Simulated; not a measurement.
# Pt2Br2, PBE: a self-consistent calculation at fixed positions

Program: an electronic-structure code (development build), plane waves with its own PAW datasets. The cell is a known structure type with other elements put in, at an estimated volume. It was generated, and needn't be a real material.

## Input

Lengths are in Å, energies in eV and positions fractional. Keys for the starting density, mixing and convergence are left out.

```yaml
crystal:
  lattice:
    - [2.102339, 3.641357, 0.0]
    - [-2.102339, 3.641357, 0.0]
    - [0.0, 0.0, 5.585515]
  atoms:
    - { symbol: Pt, position: [0.0, 0.0, 0.0] }
    - { symbol: Pt, position: [0.0, 0.0, 0.5] }
    - { symbol: Br, position: [0.3333, 0.3334, 0.25] }
    - { symbol: Br, position: [0.6666, 0.6667, 0.75] }
kpoints:
  mp_grid: { grid: [5, 5, 3], shift: [0.0, 0.0, 0.0] }
magnetization:
  spin_polarized: false
scf:
  occupations: { method: methfessel_paxton, width: 0.1651 }
  lower_state_search: "off"
hamiltonian:
  pseudopotentials: { kind: paw }
  xc: pbe
basis:
  ecutwfc: 420
```

## Result

- Free energy: -30610.3319 eV per cell, -7652.5830 eV per atom (its zero depends on the PAW datasets)
- Energy extrapolated to zero smearing: -30610.3323 eV per cell
- Valence electrons: 50
- k-points at the start of the run: 18
- Spin: not polarised

Electrons near each atom are the smooth valence density's integral over a sphere (radii in Å: Pt 1.40, Br 1.40). The spheres may overlap, only waves up to 11 Å⁻¹ are summed, and the values aren't ionic charges.

| Atom | Electrons |
|---|---|
| Pt 1 | 16.80 |
| Pt 2 | 16.80 |
| Br 3 | 6.02 |
| Br 4 | 6.02 |

Long-wave Fourier components of the smooth valence density, as its integral over the cell times exp(-iG·r), in electrons:

| h k l | d, Å | Re | Im |
|---|---|---|---|
| 0 1 0 | 3.641 | 21.6 | 0.00 |
| 1 0 0 | 3.641 | 21.6 | 0.00 |
| 1 1 0 | 3.641 | 21.6 | 0.00 |
| 0 1 1 | 3.050 | -4.92 | 0.00 |
| 0 1 -1 | 3.050 | 4.92 | 0.00 |
| 1 0 1 | 3.050 | -4.92 | 0.00 |
| 1 0 -1 | 3.050 | 4.92 | 0.00 |
| 1 1 1 | 3.050 | 4.92 | 0.00 |
| 1 1 -1 | 3.050 | -4.92 | 0.00 |
| 0 0 2 | 2.793 | 15.5 | 0.00 |
| 0 1 2 | 2.216 | 16.4 | 0.00 |
| 0 1 -2 | 2.216 | 16.4 | 0.00 |
| 1 0 2 | 2.216 | 16.4 | 0.00 |
| 1 0 -2 | 2.216 | 16.4 | 0.00 |

This state isn't known to be the ground state.
